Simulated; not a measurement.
# Ce2Pt2Si3, r2SCAN: a self-consistent calculation at fixed positions

Program: an electronic-structure code (development build), plane waves with its own PAW datasets. The cell is a crystal's, with a point defect. It was generated, and needn't be a real material.

## Input

Lengths are in Å, energies in eV and positions fractional. Keys for the starting density, mixing and convergence are left out.

```yaml
crystal:
  lattice:
    - [4.278036, -0.011061, 0.067863]
    - [2.160581, -8.10745, 0.07521]
    - [-0.067071, 0.020928, -4.343287]
  atoms:
    - { symbol: Ce, position: [0.004187, 0.799667, 0.78032] }
    - { symbol: Ce, position: [0.846924, 0.234863, 0.302805] }
    - { symbol: Pt, position: [0.27894, 0.382259, 0.705779] }
    - { symbol: Pt, position: [0.650529, 0.642728, 0.249953] }
    - { symbol: Si, position: [0.791364, 0.461933, 0.734726] }
    - { symbol: Si, position: [0.495404, 0.077874, 0.703799] }
    - { symbol: Si, position: [0.550086, 0.909826, 0.250116] }
kpoints:
  mp_grid: { grid: [4, 3, 4], shift: [0.5, 0.0, 0.0] }
magnetization:
  spin_polarized: false
scf:
  occupations: { method: cold, width: 0.0749 }
  lower_state_search: standard
hamiltonian:
  pseudopotentials: { kind: paw }
  xc: r2scan
basis:
  ecutwfc: 500
```

## Result

- Free energy: -40173.8846 eV per cell, -5739.1264 eV per atom (its zero depends on the PAW datasets)
- Energy extrapolated to zero smearing: -40173.8849 eV per cell
- Valence electrons: 72
- k-points at the start of the run: 24
- Spin: not polarised

Electrons near each atom are the smooth valence density's integral over a sphere (radii in Å: Ce 1.40, Pt 1.40, Si 1.40). The spheres may overlap, only waves up to 11 Å⁻¹ are summed, and the values aren't ionic charges.

| Atom | Electrons |
|---|---|
| Ce 1 | 9.30 |
| Ce 2 | 9.36 |
| Pt 3 | 17.41 |
| Pt 4 | 17.16 |
| Si 5 | 4.41 |
| Si 6 | 3.50 |
| Si 7 | 3.80 |

Long-wave Fourier components of the smooth valence density, as its integral over the cell times exp(-iG·r), in electrons:

| h k l | d, Å | Re | Im |
|---|---|---|---|
| 0 1 0 | 8.102 | -16.1 | 0.78 |
| 0 0 1 | 4.341 | -5.79 | 1.87 |
| 1 1 0 | 4.140 | -6.57 | -0.09 |
| 1 0 0 | 4.130 | -3.05 | 5.89 |
| 0 2 0 | 4.051 | -10.1 | 4.12 |
| 0 1 -1 | 3.842 | -6.64 | 7.58 |
| 0 1 1 | 3.811 | 11.7 | 4.50 |
| 1 2 0 | 3.361 | 14.0 | 1.31 |
| 1 -1 0 | 3.345 | 16.1 | 4.37 |
| 1 1 -1 | 3.046 | 26.5 | 3.88 |
| 1 0 -1 | 3.034 | -21.3 | -5.27 |
| 0 2 -1 | 2.976 | 23.2 | -6.95 |
| 1 0 1 | 2.952 | 22.4 | 8.18 |
| 1 1 1 | 2.948 | -23.9 | -5.69 |

This state isn't known to be the ground state.
